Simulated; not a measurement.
# Tl6Yb2, PBE: a self-consistent calculation at fixed positions

Program: an electronic-structure code (development build), plane waves with its own PAW datasets. The cell is strained, with displaced atoms. It was generated, and needn't be a real material.

## Input

Lengths are in Å, energies in eV and positions fractional. Keys for the starting density, mixing and convergence are left out.

```yaml
crystal:
  lattice:
    - [4.755348, 0.059896, -4.797537]
    - [0.051202, 4.702265, -0.008693]
    - [4.661851, 0.042509, 4.70404]
  atoms:
    - { symbol: Tl, position: [0.24762, 0.487626, 0.73983], spin: 0.0 }
    - { symbol: Tl, position: [0.75269, 0.495429, 0.244451], spin: 0.0 }
    - { symbol: Tl, position: [0.991419, 0.997357, 0.506429], spin: 0.0 }
    - { symbol: Tl, position: [0.501756, 0.003584, 0.996567], spin: 0.0 }
    - { symbol: Tl, position: [0.25185, 0.489955, 0.248933], spin: 0.0 }
    - { symbol: Tl, position: [0.754758, 0.509165, 0.749375], spin: 0.0 }
    - { symbol: Yb, position: [0.999944, 0.977007, 0.997179], spin: 1.0 }
    - { symbol: Yb, position: [0.512394, 0.997482, 0.50946], spin: -1.0 }
kpoints:
  mp_grid: { grid: [3, 4, 3], shift: [0.5, 0.0, 0.5] }
magnetization:
  spin_polarized: true
scf:
  occupations: { method: methfessel_paxton, width: 0.0219 }
hamiltonian:
  pseudopotentials: { kind: paw }
  xc: pbe
basis:
  ecutwfc: 420
```

## Result

- Free energy: -96256.4296 eV per cell, -12032.0537 eV per atom (its zero depends on the PAW datasets)
- Energy extrapolated to zero smearing: -96256.4296 eV per cell
- Valence electrons: 126
- k-points at the start of the run: 19
- Spin: collinear, with every site's spin moment under 0.01 μB

Electrons near each atom are the smooth valence density's integral over a sphere (radii in Å: Tl 1.40, Yb 1.40). The spheres may overlap, only waves up to 11 Å⁻¹ are summed, and the values aren't ionic charges.

| Atom | Electrons |
|---|---|
| Tl 1 | 11.33 |
| Tl 2 | 11.33 |
| Tl 3 | 11.35 |
| Tl 4 | 11.34 |
| Tl 5 | 11.32 |
| Tl 6 | 11.35 |
| Yb 7 | 22.03 |
| Yb 8 | 22.03 |

Long-wave Fourier components of the smooth valence density, as its integral over the cell times exp(-iG·r), in electrons:

| h k l | d, Å | Re | Im |
|---|---|---|---|
| 1 0 0 | 6.754 | 0.62 | 2.44 |
| 0 0 1 | 6.622 | -0.25 | 2.36 |
| 1 0 -1 | 4.750 | 20.5 | -0.85 |
| 1 0 1 | 4.707 | 20.2 | -1.38 |
| 0 1 0 | 4.701 | 20.3 | 2.06 |
| 1 1 0 | 3.892 | -2.09 | 4.77 |
| 0 1 1 | 3.857 | -0.63 | 4.10 |
| 1 -1 0 | 3.826 | 0.91 | -0.75 |
| 0 1 -1 | 3.810 | 0.74 | 0.08 |
| 2 0 0 | 3.377 | 19.2 | -1.37 |
| 1 1 1 | 3.363 | 19.1 | -1.20 |
| 1 1 -1 | 3.347 | 19.3 | 2.14 |
| 1 -1 -1 | 3.336 | 19.0 | -5.07 |
| 0 0 2 | 3.311 | 19.2 | -3.40 |

This state isn't known to be the ground state.
